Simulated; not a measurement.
# F6CdSn, r2SCAN: a self-consistent calculation at fixed positions

Program: an electronic-structure code (development build), plane waves with its own PAW datasets. The cell matches entry 1537438 of the Crystallography Open Database, at 1.025 times its volume per atom.

## Input

Lengths are in Å, energies in eV and positions fractional. Keys for the starting density, mixing and convergence are left out.

```yaml
crystal:
  lattice:
    - [2.70720561, 1.56301045, 4.86322013]
    - [-2.70720561, 1.56301045, 4.86322013]
    - [0.0, -3.12601082, 4.86322013]
  atoms:
    - { symbol: F, position: [0.421, 0.809, 0.019] }
    - { symbol: F, position: [0.019, 0.421, 0.809] }
    - { symbol: F, position: [0.809, 0.019, 0.421] }
    - { symbol: F, position: [0.579, 0.191, 0.981] }
    - { symbol: F, position: [0.981, 0.579, 0.191] }
    - { symbol: F, position: [0.191, 0.981, 0.579] }
    - { symbol: Cd, position: [0.5, 0.5, 0.5] }
    - { symbol: Sn, position: [0.0, 0.0, 0.0] }
kpoints:
  mp_grid: { grid: [4, 4, 4], shift: [0.5, 0.5, 0.5] }
magnetization:
  spin_polarized: false
scf:
  occupations: { method: fermi_dirac }
  lower_state_search: "off"
hamiltonian:
  pseudopotentials: { kind: paw }
  xc: r2scan
basis:
  ecutwfc: 500
```

## Result

- Free energy: -19167.5445 eV per cell, -2395.9431 eV per atom (its zero depends on the PAW datasets)
- Energy extrapolated to zero smearing: -19167.5445 eV per cell
- Valence electrons: 76
- k-points at the start of the run: 12
- Spin: not polarised

Electrons near each atom are the smooth valence density's integral over a sphere (radii in Å: F 0.96, Cd 1.40, Sn 1.40). The spheres may overlap, only waves up to 11 Å⁻¹ are summed, and the values aren't ionic charges.

| Atom | Electrons |
|---|---|
| F 1 | 6.69 |
| F 2 | 6.69 |
| F 3 | 6.69 |
| F 4 | 6.69 |
| F 5 | 6.69 |
| F 6 | 6.69 |
| Cd 7 | 18.21 |
| Sn 8 | 12.26 |

Long-wave Fourier components of the smooth valence density, as its integral over the cell times exp(-iG·r), in electrons:

| h k l | d, Å | Re | Im |
|---|---|---|---|
| 1 1 1 | 4.863 | -5.75 | 0.00 |
| 0 1 0 | 4.464 | 0.13 | 0.00 |
| 1 0 0 | 4.464 | 0.13 | 0.00 |
| 0 0 1 | 4.464 | 0.13 | 0.00 |
| 1 1 0 | 3.944 | 20.8 | 0.00 |
| 0 1 1 | 3.944 | 20.8 | 0.00 |
| 1 0 1 | 3.944 | 20.8 | 0.00 |
| 1 2 1 | 2.879 | 24.4 | 0.00 |
| 2 1 1 | 2.879 | 24.4 | 0.00 |
| 1 1 2 | 2.879 | 24.4 | 0.00 |
| 1 -1 0 | 2.707 | 6.12 | 0.00 |
| 0 1 -1 | 2.707 | 6.12 | 0.00 |
| 1 0 -1 | 2.707 | 6.12 | 0.00 |
| 2 2 1 | 2.477 | -9.65 | 0.00 |

This state isn't known to be the ground state.
